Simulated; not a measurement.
# V2Ga2, a composed functional: a self-consistent calculation at fixed positions

Program: an electronic-structure code (development build), plane waves with its own PAW datasets. The cell is a known structure type with other elements put in, at an estimated volume. It was generated, and needn't be a real material.

## Input

Lengths are in Å, energies in eV and positions fractional. Keys for the starting density, mixing and convergence are left out.

```yaml
crystal:
  lattice:
    - [1.599593, 2.770571, 0.0]
    - [-1.599593, 2.770571, 0.0]
    - [0.0, 0.0, 5.541103]
  atoms:
    - { symbol: V, position: [0.0, 0.0, 0.0] }
    - { symbol: V, position: [0.0, 0.0, 0.5] }
    - { symbol: Ga, position: [0.3333, 0.3334, 0.25] }
    - { symbol: Ga, position: [0.6666, 0.6667, 0.75] }
kpoints:
  mp_grid: { grid: [4, 4, 2], shift: [0, 0, 0] }
magnetization:
  spin_polarized: false
scf:
  occupations: { method: fermi_dirac }
hamiltonian:
  pseudopotentials: { kind: paw }
  xc: { exchange: pbesol, correlation: pbesol, exx: { coeff: 0.101 } }
basis:
  ecutwfc: 420
```

## Result

The hybrid ran on the mesh above. Its free energy and density were then corrected to a 6×6×3 mesh, by adding the change that a PBEsol run showed between the two meshes.

- Free energy: -13268.1736 eV per cell, -3317.0434 eV per atom (its zero depends on the PAW datasets)
- Valence electrons: 52
- k-points at the start of the run: 14
- Spin: not polarised

Electrons near each atom are the smooth valence density's integral over a sphere (radii in Å: V 1.40, Ga 1.40). The spheres may overlap, only waves up to 11 Å⁻¹ are summed, and the values aren't ionic charges.

| Atom | Electrons |
|---|---|
| V 1 | 12.83 |
| V 2 | 12.83 |
| Ga 3 | 13.14 |
| Ga 4 | 13.14 |

Long-wave Fourier components of the smooth valence density, as its integral over the cell times exp(-iG·r), in electrons:

| h k l | d, Å | Re | Im |
|---|---|---|---|
| 0 1 0 | 2.771 | 7.08 | 0.00 |
| 1 0 0 | 2.771 | 7.08 | 0.00 |
| 1 1 0 | 2.771 | 7.08 | 0.00 |
| 0 0 2 | 2.771 | -1.84 | 0.00 |
| 0 1 1 | 2.478 | -14.1 | 0.00 |
| 0 1 -1 | 2.478 | 14.1 | 0.00 |
| 1 0 1 | 2.478 | -14.1 | 0.00 |
| 1 0 -1 | 2.478 | 14.1 | 0.00 |
| 1 1 1 | 2.478 | 14.0 | 0.00 |
| 1 1 -1 | 2.478 | -14.0 | 0.00 |
| 0 1 2 | 1.959 | 17.7 | 0.00 |
| 0 1 -2 | 1.959 | 17.7 | 0.00 |
| 1 0 2 | 1.959 | 17.7 | 0.00 |
| 1 0 -2 | 1.959 | 17.7 | 0.00 |

This state isn't known to be the ground state.
